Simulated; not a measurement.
# CrF6Rb2Na, PBEsol: a self-consistent calculation at fixed positions

Program: an electronic-structure code (development build), plane waves with its own PAW datasets. The cell is a known structure type with other elements put in, at an estimated volume. It was generated, and needn't be a real material.

## Input

Lengths are in Å, energies in eV and positions fractional. Keys for the starting density, mixing and convergence are left out.

```yaml
crystal:
  lattice:
    - [0.0, 4.31251, 4.31251]
    - [4.31251, 0.0, 4.31251]
    - [4.31251, 4.31251, 0.0]
  atoms:
    - { symbol: Cr, position: [0.0, 0.0, 0.0] }
    - { symbol: F, position: [0.7707, 0.2293, 0.2293] }
    - { symbol: F, position: [0.2293, 0.7707, 0.2293] }
    - { symbol: F, position: [0.2293, 0.7707, 0.7707] }
    - { symbol: F, position: [0.7707, 0.2293, 0.7707] }
    - { symbol: F, position: [0.2293, 0.2293, 0.7707] }
    - { symbol: F, position: [0.7707, 0.7707, 0.2293] }
    - { symbol: Rb, position: [0.25, 0.25, 0.25] }
    - { symbol: Rb, position: [0.75, 0.75, 0.75] }
    - { symbol: Na, position: [0.5, 0.5, 0.5] }
kpoints:
  mp_grid: { grid: [4, 4, 4], shift: [0.0, 0.0, 0.0] }
magnetization:
  spin_polarized: true
  magnetic_field: -185.92
scf:
  occupations: { method: fermi_dirac, width: 0.0319 }
hamiltonian:
  pseudopotentials: { kind: paw }
  xc: pbesol
basis:
  ecutwfc: 420
```

## Result

- Free energy: -16072.9514 eV per cell, -1607.2951 eV per atom (its zero depends on the PAW datasets)
- Energy extrapolated to zero smearing: -16072.9514 eV per cell
- Valence electrons: 83
- k-points at the start of the run: 8
- Spin: collinear
- Total spin moment of the cell: about -3.0 μB

Electrons near each atom are the smooth valence density's integral over a sphere (radii in Å: Cr 1.40, F 0.96, Rb 1.40, Na 1.40). The spheres may overlap, only waves up to 11 Å⁻¹ are summed, and the values aren't ionic charges. The spin moments are the program's own, from other spheres that don't overlap.

| Atom | Electrons | Spin moment, μB |
|---|---|---|
| Cr 1 | 13.79 | -2.42 |
| F 2 | 6.69 | -0.01 |
| F 3 | 6.69 | -0.01 |
| F 4 | 6.69 | -0.01 |
| F 5 | 6.69 | -0.01 |
| F 6 | 6.69 | -0.01 |
| F 7 | 6.69 | -0.01 |
| Rb 8 | 7.45 | 0.00 |
| Rb 9 | 7.45 | 0.00 |
| Na 10 | 8.35 | 0.00 |

Long-wave Fourier components of the smooth valence density, as its integral over the cell times exp(-iG·r), in electrons:

| h k l | d, Å | Re | Im |
|---|---|---|---|
| 0 0 1 | 4.980 | 8.88 | 0.00 |
| 0 1 0 | 4.980 | 8.88 | 0.00 |
| 1 0 0 | 4.980 | 8.88 | 0.00 |
| 1 1 1 | 4.980 | 8.88 | 0.00 |
| 0 1 1 | 4.312 | 19.7 | 0.00 |
| 1 0 1 | 4.312 | 19.7 | 0.00 |
| 1 1 0 | 4.312 | 19.7 | 0.00 |
| 0 1 -1 | 3.049 | 14.1 | 0.00 |
| 1 0 -1 | 3.049 | 14.1 | 0.00 |
| 1 1 2 | 3.049 | 14.1 | 0.00 |
| 1 2 1 | 3.049 | 14.1 | 0.00 |
| 1 -1 0 | 3.049 | 14.1 | 0.00 |
| 2 1 1 | 3.049 | 14.1 | 0.00 |
| 0 1 2 | 2.600 | 0.88 | 0.00 |

This state isn't known to be the ground state.
